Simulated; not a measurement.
# Cs2Tm2Cd2Te6, PBE: a self-consistent calculation at fixed positions

Program: an electronic-structure code (development build), plane waves with its own PAW datasets. The cell is a slab in vacuum. It was generated, and needn't be a real material.

## Input

Lengths are in Å, energies in eV and positions fractional. Keys for the starting density, mixing and convergence are left out.

```yaml
crystal:
  lattice:
    - [4.555964, 0.0, 0.0]
    - [2.3732, -8.539991, 0.0]
    - [0.0, 0.0, 19.264128]
  atoms:
    - { symbol: Cs, position: [0.286124, 0.468352, 0.231125] }
    - { symbol: Cs, position: [0.814902, 0.455954, 0.518088] }
    - { symbol: Tm, position: [0.044501, 0.96543, 0.36847] }
    - { symbol: Tm, position: [0.024666, 0.991736, 0.086746] }
    - { symbol: Cd, position: [0.517235, 0.026229, 0.516641] }
    - { symbol: Cd, position: [0.572419, 0.895771, 0.22964] }
    - { symbol: Te, position: [0.446832, 0.203704, 0.396946] }
    - { symbol: Te, position: [0.642865, 0.74451, 0.108298] }
    - { symbol: Te, position: [0.670049, 0.71914, 0.345048] }
    - { symbol: Te, position: [0.380089, 0.243356, 0.062683] }
    - { symbol: Te, position: [0.124529, 0.817945, 0.515649] }
    - { symbol: Te, position: [0.952126, 0.107804, 0.228615] }
kpoints:
  mp_grid: { grid: [4, 2, 1], shift: [0.5, 0.5, 0.0] }
magnetization:
  spin_polarized: false
scf:
  occupations: { method: fermi_dirac }
  lower_state_search: "off"
hamiltonian:
  pseudopotentials: { kind: paw }
  xc: pbe
basis:
  ecutwfc: 420
```

## Result

- Free energy: -95562.6513 eV per cell, -7963.5543 eV per atom (its zero depends on the PAW datasets)
- Energy extrapolated to zero smearing: -95562.1827 eV per cell
- Valence electrons: 200
- k-points at the start of the run: 4
- Spin: not polarised

Electrons near each atom are the smooth valence density's integral over a sphere (radii in Å: Cs 1.40, Tm 1.40, Cd 1.40, Te 1.40). The spheres may overlap, only waves up to 11 Å⁻¹ are summed, and the values aren't ionic charges.

| Atom | Electrons |
|---|---|
| Cs 1 | 6.69 |
| Cs 2 | 6.67 |
| Tm 3 | 20.82 |
| Tm 4 | 20.78 |
| Cd 5 | 18.68 |
| Cd 6 | 18.84 |
| Te 7 | 14.18 |
| Te 8 | 14.17 |
| Te 9 | 14.21 |
| Te 10 | 14.04 |
| Te 11 | 14.13 |
| Te 12 | 14.22 |

Long-wave Fourier components of the smooth valence density, as its integral over the cell times exp(-iG·r), in electrons:

| h k l | d, Å | Re | Im |
|---|---|---|---|
| 0 0 1 | 19.264 | -28.8 | -106 |
| 0 0 2 | 9.632 | 21.2 | -13.7 |
| 0 1 0 | 8.540 | 80.6 | 15.2 |
| 0 1 1 | 7.807 | -1.54 | -53.0 |
| 0 1 -1 | 7.807 | -23.3 | 33.9 |
| 0 0 3 | 6.421 | -18.9 | -27.3 |
| 0 1 2 | 6.390 | 11.2 | -13.9 |
| 0 1 -2 | 6.390 | 6.87 | -3.47 |
| 0 1 3 | 5.132 | -18.9 | -19.9 |
| 0 1 -3 | 5.132 | -1.01 | 5.80 |
| 0 0 4 | 4.816 | 0.67 | -35.7 |
| 1 1 0 | 4.414 | -6.81 | 0.65 |
| 1 0 0 | 4.390 | -7.25 | 3.48 |
| 1 1 1 | 4.303 | -3.79 | -4.92 |

This state isn't known to be the ground state.
